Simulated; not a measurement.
# RbScSe2, B3LYP: a self-consistent calculation at fixed positions

Program: an electronic-structure code (development build), plane waves with its own PAW datasets. The cell is a known structure type with other elements put in, then strained and with its atoms displaced. It was generated, and needn't be a real material.

## Input

Lengths are in Å, energies in eV and positions fractional. Keys for the starting density, mixing and convergence are left out.

```yaml
crystal:
  lattice:
    - [1.901299, 3.481414, -0.056311]
    - [-2.113907, 3.604163, -0.01216]
    - [-0.016189, -2.439806, 7.840072]
  atoms:
    - { symbol: Rb, position: [0.004034, 0.993765, 0.998851] }
    - { symbol: Sc, position: [0.501757, 0.511946, 0.504829] }
    - { symbol: Se, position: [0.248502, 0.211369, 0.689797] }
    - { symbol: Se, position: [0.776623, 0.786502, 0.319085] }
kpoints:
  mp_grid: { grid: [3, 3, 1], shift: [0, 0, 0] }
magnetization:
  spin_polarized: false
scf:
  occupations: { method: fermi_dirac }
hamiltonian:
  pseudopotentials: { kind: paw }
  xc: b3lyp
basis:
  ecutwfc: 420
```

## Result

The hybrid ran on the mesh above. Its free energy and density were then corrected to a 5×5×3 mesh, by adding the change that a BLYP run showed between the two meshes.

- Free energy: -16386.0490 eV per cell, -4096.5123 eV per atom (its zero depends on the PAW datasets)
- Valence electrons: 52
- k-points at the start of the run: 5
- Spin: not polarised

Electrons near each atom are the smooth valence density's integral over a sphere (radii in Å: Rb 1.40, Sc 1.40, Se 1.40). The spheres may overlap, only waves up to 11 Å⁻¹ are summed, and the values aren't ionic charges.

| Atom | Electrons |
|---|---|
| Rb 1 | 7.48 |
| Sc 2 | 9.37 |
| Se 3 | 15.18 |
| Se 4 | 15.17 |

Long-wave Fourier components of the smooth valence density, as its integral over the cell times exp(-iG·r), in electrons:

| h k l | d, Å | Re | Im |
|---|---|---|---|
| 0 0 1 | 7.815 | -14.0 | 0.68 |
| 0 0 2 | 3.907 | -4.58 | 0.60 |
| 0 1 0 | 3.547 | 3.69 | 0.76 |
| 1 1 -1 | 3.508 | -0.03 | 0.34 |
| 0 1 -1 | 3.417 | -11.7 | -0.97 |
| 1 1 0 | 3.367 | -10.7 | 1.09 |
| 1 0 0 | 3.351 | 0.09 | -0.22 |
| 1 0 -1 | 3.292 | -10.7 | 1.11 |
| 0 1 1 | 3.071 | 28.5 | -0.85 |
| 1 1 -2 | 3.057 | 30.3 | -0.48 |
| 1 0 1 | 2.904 | 28.8 | -2.34 |
| 0 1 -2 | 2.833 | 9.40 | 0.92 |
| 1 1 1 | 2.796 | 11.8 | -0.64 |
| 1 0 -2 | 2.792 | 11.7 | -0.77 |

This state isn't known to be the ground state.
